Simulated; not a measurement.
# Nd4Sb4Pd4, a composed functional +U: a self-consistent calculation at fixed positions

Program: an electronic-structure code (development build), plane waves with its own PAW datasets. The cell is a known structure type with other elements put in, at an estimated volume. It was generated, and needn't be a real material.

## Input

Lengths are in Å, energies in eV and positions fractional. Keys for the starting density, mixing and convergence are left out.

```yaml
crystal:
  lattice:
    - [2.274249, 3.939122, 0.0]
    - [-4.548508, 0.0, 0.0]
    - [0.0, 0.0, 16.364125]
  atoms:
    - { symbol: Nd, position: [0.0, 0.0, 0.0] }
    - { symbol: Nd, position: [0.0, 0.0, 0.5] }
    - { symbol: Sb, position: [0.66667, 0.33334, 0.10958] }
    - { symbol: Sb, position: [0.33333, 0.66666, 0.60958] }
    - { symbol: Sb, position: [0.66667, 0.33334, 0.39042] }
    - { symbol: Sb, position: [0.33333, 0.66666, 0.89042] }
    - { symbol: Pd, position: [0.66667, 0.33334, 0.65955] }
    - { symbol: Pd, position: [0.33333, 0.66666, 0.15955] }
    - { symbol: Pd, position: [0.66667, 0.33334, 0.84045] }
    - { symbol: Pd, position: [0.33333, 0.66666, 0.34045] }
    - { symbol: Nd, position: [0.0, 0.0, 0.25] }
    - { symbol: Nd, position: [0.0, 0.0, 0.75] }
kpoints:
  mp_grid: { grid: [5, 5, 2], shift: [0.0, 0.0, 0.0] }
magnetization:
  spin_polarized: false
scf:
  occupations: { method: fermi_dirac }
hamiltonian:
  pseudopotentials: { kind: paw }
  xc:
    exchange: { pbe: { weight: 1.0, kappa: 0.519, mu: 0.1923 } }
    correlation: pbe
  hubbard:
    projectors: atomic
    sites:
      - { species: Nd, l: f, u: 4.26, j: 0.47 }
      - { species: Pd, l: d, u: 3.72, j: 0.98 }
basis:
  ecutwfc: 420
```

## Result

- Free energy: -82767.1223 eV per cell, -6897.2602 eV per atom (its zero depends on the PAW datasets)
- Energy extrapolated to zero smearing: -82766.8415 eV per cell
- Valence electrons: 188
- k-points at the start of the run: 26 (the crystal's symmetry wasn't imposed)
- Spin: not polarised

Electrons near each atom are the smooth valence density's integral over a sphere (radii in Å: Nd 1.40, Sb 1.40, Pd 1.40). The spheres may overlap, only waves up to 11 Å⁻¹ are summed, and the values aren't ionic charges.

| Atom | Electrons |
|---|---|
| Nd 1 | 11.52 |
| Nd 2 | 11.52 |
| Sb 3 | 13.24 |
| Sb 4 | 13.24 |
| Sb 5 | 13.24 |
| Sb 6 | 13.24 |
| Pd 7 | 17.39 |
| Pd 8 | 17.38 |
| Pd 9 | 17.38 |
| Pd 10 | 17.39 |
| Nd 11 | 11.50 |
| Nd 12 | 11.50 |

Eigenvalues of the Hubbard occupation matrices (for one spin):

- Nd 1 4f: 0.00 0.01 0.01 0.01 0.01 0.74 0.95
- Nd 2 4f: 0.00 0.01 0.01 0.01 0.01 0.74 0.95
- Pd 7 4d: 0.97 0.97 0.97 0.98 0.98
- Pd 8 4d: 0.97 0.97 0.97 0.98 0.98
- Pd 9 4d: 0.97 0.97 0.97 0.98 0.98
- Pd 10 4d: 0.97 0.97 0.97 0.98 0.98
- Nd 11 4f: 0.01 0.01 0.01 0.02 0.02 0.64 0.99
- Nd 12 4f: 0.01 0.01 0.01 0.02 0.02 0.64 0.99

Long-wave Fourier components of the smooth valence density, as its integral over the cell times exp(-iG·r), in electrons:

| h k l | d, Å | Re | Im |
|---|---|---|---|
| 0 0 2 | 8.182 | -17.8 | 0.00 |
| 0 0 4 | 4.091 | -41.6 | 0.00 |
| 0 1 0 | 3.939 | -14.8 | 0.00 |
| 1 0 0 | 3.939 | -14.8 | 0.00 |
| 1 -1 0 | 3.939 | -14.8 | 0.00 |
| 0 1 1 | 3.830 | 16.7 | 0.00 |
| 0 1 -1 | 3.830 | -16.7 | 0.00 |
| 1 0 1 | 3.830 | -16.7 | 0.00 |
| 1 0 -1 | 3.830 | 16.7 | 0.00 |
| 1 -1 1 | 3.830 | 16.7 | 0.00 |
| 1 -1 -1 | 3.830 | -16.7 | 0.00 |
| 0 1 2 | 3.549 | 7.11 | 0.00 |
| 0 1 -2 | 3.549 | 7.12 | 0.00 |
| 1 0 2 | 3.549 | 7.13 | 0.00 |

This state isn't known to be the ground state.
